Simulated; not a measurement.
# K2Hf2Au2, a composed functional: a self-consistent calculation at fixed positions

Program: an electronic-structure code (development build), plane waves with its own PAW datasets. The cell is a known structure type with other elements put in, at an estimated volume. It was generated, and needn't be a real material.

## Input

Lengths are in Å, energies in eV and positions fractional. Keys for the starting density, mixing and convergence are left out.

```yaml
crystal:
  lattice:
    - [3.212898, 4.01078, 0.0]
    - [3.212898, -4.01078, 0.0]
    - [0.0, 0.0, -6.601683]
  atoms:
    - { symbol: K, position: [0.3655, 0.6345, 0.75] }
    - { symbol: K, position: [0.6345, 0.3655, 0.25] }
    - { symbol: Hf, position: [0.7847, 0.2153, 0.75] }
    - { symbol: Hf, position: [0.2153, 0.7847, 0.25] }
    - { symbol: Au, position: [0.0, 0.0, 0.0] }
    - { symbol: Au, position: [0.0, 0.0, 0.5] }
kpoints:
  mp_grid: { grid: [4, 4, 3], shift: [0.0, 0.0, 0.5] }
magnetization:
  spin_polarized: false
scf:
  occupations: { method: fermi_dirac }
  lower_state_search: "off"
hamiltonian:
  pseudopotentials: { kind: paw }
  xc:
    exchange: { pbe: { weight: 1.0, kappa: 1.226, mu: 0.2349 } }
    correlation: { pbe: { weight: 1.0, beta: 0.075 } }
basis:
  ecutwfc: 420
```

## Result

- Free energy: -60934.9174 eV per cell, -10155.8196 eV per atom (its zero depends on the PAW datasets)
- Energy extrapolated to zero smearing: -60934.8323 eV per cell
- Valence electrons: 108
- k-points at the start of the run: 14
- Spin: not polarised

Electrons near each atom are the smooth valence density's integral over a sphere (radii in Å: K 1.40, Hf 1.40, Au 1.40). The spheres may overlap, only waves up to 11 Å⁻¹ are summed, and the values aren't ionic charges.

| Atom | Electrons |
|---|---|
| K 1 | 7.92 |
| K 2 | 7.92 |
| Hf 3 | 24.17 |
| Hf 4 | 24.17 |
| Au 5 | 18.12 |
| Au 6 | 18.12 |

Long-wave Fourier components of the smooth valence density, as its integral over the cell times exp(-iG·r), in electrons:

| h k l | d, Å | Re | Im |
|---|---|---|---|
| 0 1 0 | 5.015 | 32.1 | 0.00 |
| 1 0 0 | 5.015 | 32.1 | 0.00 |
| 1 -1 0 | 4.011 | -9.27 | 0.00 |
| 0 1 1 | 3.994 | 30.0 | 0.00 |
| 0 1 -1 | 3.994 | -30.0 | 0.00 |
| 1 0 1 | 3.994 | -30.0 | 0.00 |
| 1 0 -1 | 3.994 | 30.0 | 0.00 |
| 1 -1 1 | 3.428 | -27.0 | 0.00 |
| 1 -1 -1 | 3.428 | 27.0 | 0.00 |
| 0 0 2 | 3.301 | -22.1 | 0.00 |
| 1 1 0 | 3.213 | 71.4 | 0.00 |
| 0 1 2 | 2.757 | 20.5 | 0.00 |
| 0 1 -2 | 2.757 | 20.5 | 0.00 |
| 1 0 2 | 2.757 | 20.5 | 0.00 |

This state isn't known to be the ground state.
